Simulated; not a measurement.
# F6MoNa, r2SCAN: a self-consistent calculation at fixed positions

Program: an electronic-structure code (development build), plane waves with its own PAW datasets. The cell is strained, with displaced atoms. It was generated, and needn't be a real material.

## Input

Lengths are in Å, energies in eV and positions fractional. Keys for the starting density, mixing and convergence are left out.

```yaml
crystal:
  lattice:
    - [0.221801, 4.055488, 4.040555]
    - [4.291672, 0.033911, 4.228445]
    - [4.17965, 4.131356, 0.145933]
  atoms:
    - { symbol: F, position: [0.782164, 0.210287, 0.219869] }
    - { symbol: F, position: [0.211841, 0.788418, 0.207135] }
    - { symbol: F, position: [0.209837, 0.787341, 0.788308] }
    - { symbol: F, position: [0.787999, 0.212998, 0.781934] }
    - { symbol: F, position: [0.21449, 0.21368, 0.786664] }
    - { symbol: F, position: [0.786001, 0.783452, 0.220423] }
    - { symbol: Mo, position: [0.998115, 0.998995, 0.000753] }
    - { symbol: Na, position: [0.498165, 0.506954, 0.497123] }
kpoints:
  mp_grid: { grid: [4, 4, 4], shift: [0.0, 0.0, 0.0] }
magnetization:
  spin_polarized: false
scf:
  occupations: { method: fermi_dirac }
  lower_state_search: "off"
hamiltonian:
  pseudopotentials: { kind: paw }
  xc: r2scan
basis:
  ecutwfc: 500
```

## Result

- Free energy: -11317.3868 eV per cell, -1414.6733 eV per atom (its zero depends on the PAW datasets)
- Energy extrapolated to zero smearing: -11317.2631 eV per cell
- Valence electrons: 65
- k-points at the start of the run: 36
- Spin: not polarised

Electrons near each atom are the smooth valence density's integral over a sphere (radii in Å: F 0.96, Mo 1.40, Na 1.40). The spheres may overlap, only waves up to 11 Å⁻¹ are summed, and the values aren't ionic charges.

| Atom | Electrons |
|---|---|
| F 1 | 6.86 |
| F 2 | 6.91 |
| F 3 | 6.88 |
| F 4 | 6.88 |
| F 5 | 6.87 |
| F 6 | 6.89 |
| Mo 7 | 15.98 |
| Na 8 | 8.28 |

Long-wave Fourier components of the smooth valence density, as the integral over the cell of the density times exp(-iG·r), in electrons:

| h k l | d, Å | Re | Im |
|---|---|---|---|
| 1 1 1 | 4.870 | 11.7 | 0.31 |
| 0 1 0 | 4.819 | 11.6 | 0.40 |
| 0 0 1 | 4.646 | 10.9 | -0.20 |
| 1 0 0 | 4.532 | 11.2 | 0.12 |
| 0 1 1 | 4.113 | 30.5 | 0.24 |
| 1 0 1 | 4.075 | 30.6 | -0.40 |
| 1 1 0 | 4.051 | 30.3 | 0.21 |
| 1 2 1 | 3.012 | 5.45 | -0.04 |
| 1 1 2 | 2.936 | 5.33 | -0.76 |
| 0 1 -1 | 2.890 | 5.16 | 0.09 |
| 2 1 1 | 2.856 | 5.27 | 0.37 |
| 1 -1 0 | 2.856 | 5.29 | 0.07 |
| 1 0 -1 | 2.775 | 4.82 | -0.97 |
| 1 2 2 | 2.550 | -1.46 | 0.49 |

This state isn't known to be the ground state.
